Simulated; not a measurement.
# Sb2Cl10, r2SCAN: a self-consistent calculation at fixed positions

Program: an electronic-structure code (development build), plane waves with its own PAW datasets. The cell is strained, with displaced atoms. It was generated, and needn't be a real material. It carries a charge of -1 e.

## Input

Lengths are in Å, energies in eV and positions fractional. Keys for the starting density, mixing and convergence are left out.

```yaml
crystal:
  lattice:
    - [7.500185, 0.005534, -0.021138]
    - [-3.7453, 6.471262, 0.02213]
    - [-0.022637, 0.014296, 8.056135]
  atoms:
    - { symbol: Sb, position: [0.692879, 0.360382, 0.796764] }
    - { symbol: Sb, position: [0.375661, 0.662995, 0.25263] }
    - { symbol: Cl, position: [0.828968, 0.700684, 0.707361] }
    - { symbol: Cl, position: [0.151601, 0.854553, 0.268946] }
    - { symbol: Cl, position: [0.324671, 0.167651, 0.736061] }
    - { symbol: Cl, position: [0.154671, 0.316755, 0.266783] }
    - { symbol: Cl, position: [0.794989, 0.150088, 0.728114] }
    - { symbol: Cl, position: [0.667854, 0.870247, 0.21105] }
    - { symbol: Cl, position: [0.667441, 0.321143, 0.472519] }
    - { symbol: Cl, position: [0.361319, 0.665669, 0.974345] }
    - { symbol: Cl, position: [0.667392, 0.356006, 0.035941] }
    - { symbol: Cl, position: [0.27517, 0.671129, 0.576568] }
kpoints:
  mp_grid: { grid: [3, 3, 3], shift: [0.0, 0.5, 0.0] }
magnetization:
  spin_polarized: false
scf:
  occupations: { method: gaussian, width: 0.0375 }
  lower_state_search: "off"
hamiltonian:
  pseudopotentials: { kind: paw }
  xc: r2scan
total_charge: -1
basis:
  ecutwfc: 500
```

## Result

- Free energy: -23834.2290 eV per cell, -1986.1858 eV per atom (its zero depends on the PAW datasets)
- Energy extrapolated to zero smearing: -23834.2261 eV per cell
- Valence electrons: 101
- k-points at the start of the run: 14
- Spin: not polarised

Electrons near each atom are the smooth valence density's integral over a sphere (radii in Å: Sb 1.40, Cl 1.28). The spheres may overlap, only waves up to 11 Å⁻¹ are summed, and the values aren't ionic charges.

| Atom | Electrons |
|---|---|
| Sb 1 | 13.82 |
| Sb 2 | 13.62 |
| Cl 3 | 6.21 |
| Cl 4 | 6.14 |
| Cl 5 | 6.19 |
| Cl 6 | 6.26 |
| Cl 7 | 6.36 |
| Cl 8 | 6.57 |
| Cl 9 | 6.24 |
| Cl 10 | 6.35 |
| Cl 11 | 6.60 |
| Cl 12 | 6.15 |

Long-wave Fourier components of the smooth valence density, as the integral over the cell of the density times exp(-iG·r), in electrons:

| h k l | d, Å | Re | Im |
|---|---|---|---|
| 0 0 1 | 8.056 | 0.86 | 0.82 |
| 1 0 0 | 6.494 | -18.7 | 3.40 |
| 1 -1 0 | 6.486 | -15.0 | 0.49 |
| 0 1 0 | 6.474 | -17.1 | 0.84 |
| 1 -1 -1 | 5.069 | -24.2 | 4.52 |
| 1 0 -1 | 5.064 | 17.5 | 2.18 |
| 0 1 1 | 5.055 | 18.6 | -3.04 |
| 1 0 1 | 5.048 | -28.7 | 6.60 |
| 0 1 -1 | 5.038 | -23.9 | 1.16 |
| 1 -1 1 | 5.036 | 26.6 | -2.59 |
| 0 0 2 | 4.028 | -29.8 | -1.14 |
| 2 -1 0 | 3.750 | 26.6 | -8.56 |
| 1 1 0 | 3.743 | 27.9 | -3.21 |
| 1 -2 0 | 3.738 | 28.1 | -0.82 |

This state isn't known to be the ground state.
